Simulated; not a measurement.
# PdTl3, a composed functional: a self-consistent calculation at fixed positions

Program: an electronic-structure code (development build), plane waves with its own PAW datasets. The cell is a known structure type with other elements put in, at an estimated volume. It was generated, and needn't be a real material.

## Input

Lengths are in Å, energies in eV and positions fractional. Keys for the starting density, mixing and convergence are left out.

```yaml
crystal:
  lattice:
    - [4.559495, 0.0, 0.0]
    - [0.0, 4.559495, 0.0]
    - [0.0, 0.0, 4.559495]
  atoms:
    - { symbol: Pd, position: [0.0, 0.0, 0.0] }
    - { symbol: Tl, position: [0.0, 0.5, 0.5] }
    - { symbol: Tl, position: [0.5, 0.0, 0.5] }
    - { symbol: Tl, position: [0.5, 0.5, 0.0] }
kpoints:
  mp_grid: { grid: [4, 4, 4], shift: [0.0, 0.0, 0.0] }
magnetization:
  spin_polarized: false
scf:
  occupations: { method: gaussian, width: 0.0109 }
  lower_state_search: "off"
hamiltonian:
  pseudopotentials: { kind: paw }
  xc: { exchange: r2scan, correlation: pbesol }
basis:
  ecutwfc: 500
```

## Result

- Free energy: -41412.7414 eV per cell, -10353.1853 eV per atom (its zero depends on the PAW datasets)
- Energy extrapolated to zero smearing: -41412.7405 eV per cell
- Valence electrons: 57
- k-points at the start of the run: 10
- Spin: not polarised

Electrons near each atom are the smooth valence density's integral over a sphere (radii in Å: Pd 1.40, Tl 1.40). The spheres may overlap, only waves up to 11 Å⁻¹ are summed, and the values aren't ionic charges.

| Atom | Electrons |
|---|---|
| Pd 1 | 17.12 |
| Tl 2 | 11.30 |
| Tl 3 | 11.30 |
| Tl 4 | 11.30 |

Long-wave Fourier components of the smooth valence density, as its integral over the cell times exp(-iG·r), in electrons:

| h k l | d, Å | Re | Im |
|---|---|---|---|
| 0 0 1 | 4.559 | 5.23 | 0.00 |
| 0 1 0 | 4.559 | 5.23 | 0.00 |
| 1 0 0 | 4.559 | 5.23 | 0.00 |
| 0 1 1 | 3.224 | 4.91 | 0.00 |
| 0 1 -1 | 3.224 | 4.91 | 0.00 |
| 1 0 1 | 3.224 | 4.91 | 0.00 |
| 1 0 -1 | 3.224 | 4.91 | 0.00 |
| 1 1 0 | 3.224 | 4.91 | 0.00 |
| 1 -1 0 | 3.224 | 4.91 | 0.00 |
| 1 1 1 | 2.632 | 28.2 | 0.00 |
| 1 1 -1 | 2.632 | 28.2 | 0.00 |
| 1 -1 1 | 2.632 | 28.2 | 0.00 |
| 1 -1 -1 | 2.632 | 28.2 | 0.00 |
| 0 0 2 | 2.280 | 23.3 | 0.00 |

This state isn't known to be the ground state.
